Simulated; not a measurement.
# C5NOH5, r2SCAN: a self-consistent calculation at fixed positions

Program: an electronic-structure code (development build), plane waves with its own PAW datasets. The system is an isolated atom, molecule or cluster in a periodic box.

## Input

Lengths are in Å, energies in eV and positions fractional. Keys for the starting density, mixing and convergence are left out.

```yaml
crystal:
  lattice:
    - [11.843257, 0.0, 0.0]
    - [0.0, 11.308504, 0.0]
    - [0.0, 0.0, 11.606927]
  atoms:
    - { symbol: C, position: [0.525938678, 0.581269508, 0.547680405] }
    - { symbol: "N", position: [0.42358241, 0.580714176, 0.48653609] }
    - { symbol: C, position: [0.393286904, 0.503299835, 0.414832429] }
    - { symbol: C, position: [0.47178798, 0.401561998, 0.383525886] }
    - { symbol: C, position: [0.585977325, 0.395809285, 0.438252265] }
    - { symbol: C, position: [0.603212566, 0.487507279, 0.518859628] }
    - { symbol: O, position: [0.553531287, 0.667454981, 0.61570449] }
    - { symbol: H, position: [0.310841386, 0.498345758, 0.369892656] }
    - { symbol: H, position: [0.447655805, 0.347756907, 0.317170462] }
    - { symbol: H, position: [0.634433555, 0.325540343, 0.415507415] }
    - { symbol: H, position: [0.689158614, 0.486434201, 0.569504368] }
    - { symbol: H, position: [0.497957952, 0.674459657, 0.682829538] }
kpoints:
  mp_grid: { grid: [1, 1, 1], shift: [0.0, 0.0, 0.0] }
magnetization:
  spin_polarized: false
scf:
  occupations: { method: fermi_dirac }
  lower_state_search: "off"
hamiltonian:
  pseudopotentials: { kind: paw }
  xc: r2scan
basis:
  ecutwfc: 500
```

## Result

- Free energy: -2288.6870 eV per cell, -190.7239 eV per atom (its zero depends on the PAW datasets)
- Energy extrapolated to zero smearing: -2288.6870 eV per cell
- Valence electrons: 36
- k-points at the start of the run: 1
- Spin: not polarised

Electrons near each atom are the smooth valence density's integral over a sphere (radii in Å: C 1.06, N 1.02, O 0.95, H 0.66). The spheres may overlap, only waves up to 11 Å⁻¹ are summed, and the values aren't ionic charges.

| Atom | Electrons |
|---|---|
| C 1 | 5.12 |
| N 2 | 5.54 |
| C 3 | 4.82 |
| C 4 | 4.41 |
| C 5 | 4.55 |
| C 6 | 4.51 |
| O 7 | 6.07 |
| H 8 | 0.86 |
| H 9 | 0.96 |
| H 10 | 0.97 |
| H 11 | 0.78 |
| H 12 | 0.90 |

Long-wave Fourier components of the smooth valence density, as its integral over the cell times exp(-iG·r), in electrons:

| h k l | d, Å | Re | Im |
|---|---|---|---|
| 1 0 0 | 11.843 | -30.1 | 1.94 |
| 0 0 1 | 11.607 | -29.8 | -1.74 |
| 0 1 0 | 11.309 | -27.7 | 3.74 |
| 1 0 1 | 8.290 | 21.1 | -0.97 |
| 1 0 -1 | 8.290 | 28.5 | -2.86 |
| 1 1 0 | 8.179 | 23.3 | -4.41 |
| 1 -1 0 | 8.179 | 22.2 | 3.18 |
| 0 1 1 | 8.100 | 15.8 | -0.45 |
| 0 1 -1 | 8.100 | 30.9 | -5.93 |
| 1 1 1 | 6.686 | -10.3 | 0.60 |
| 1 1 -1 | 6.686 | -30.1 | 7.58 |
| 1 -1 1 | 6.686 | -22.1 | -2.83 |
| 1 -1 -1 | 6.686 | -14.3 | -1.91 |
| 2 0 0 | 5.922 | 16.8 | -3.01 |

This state isn't known to be the ground state.
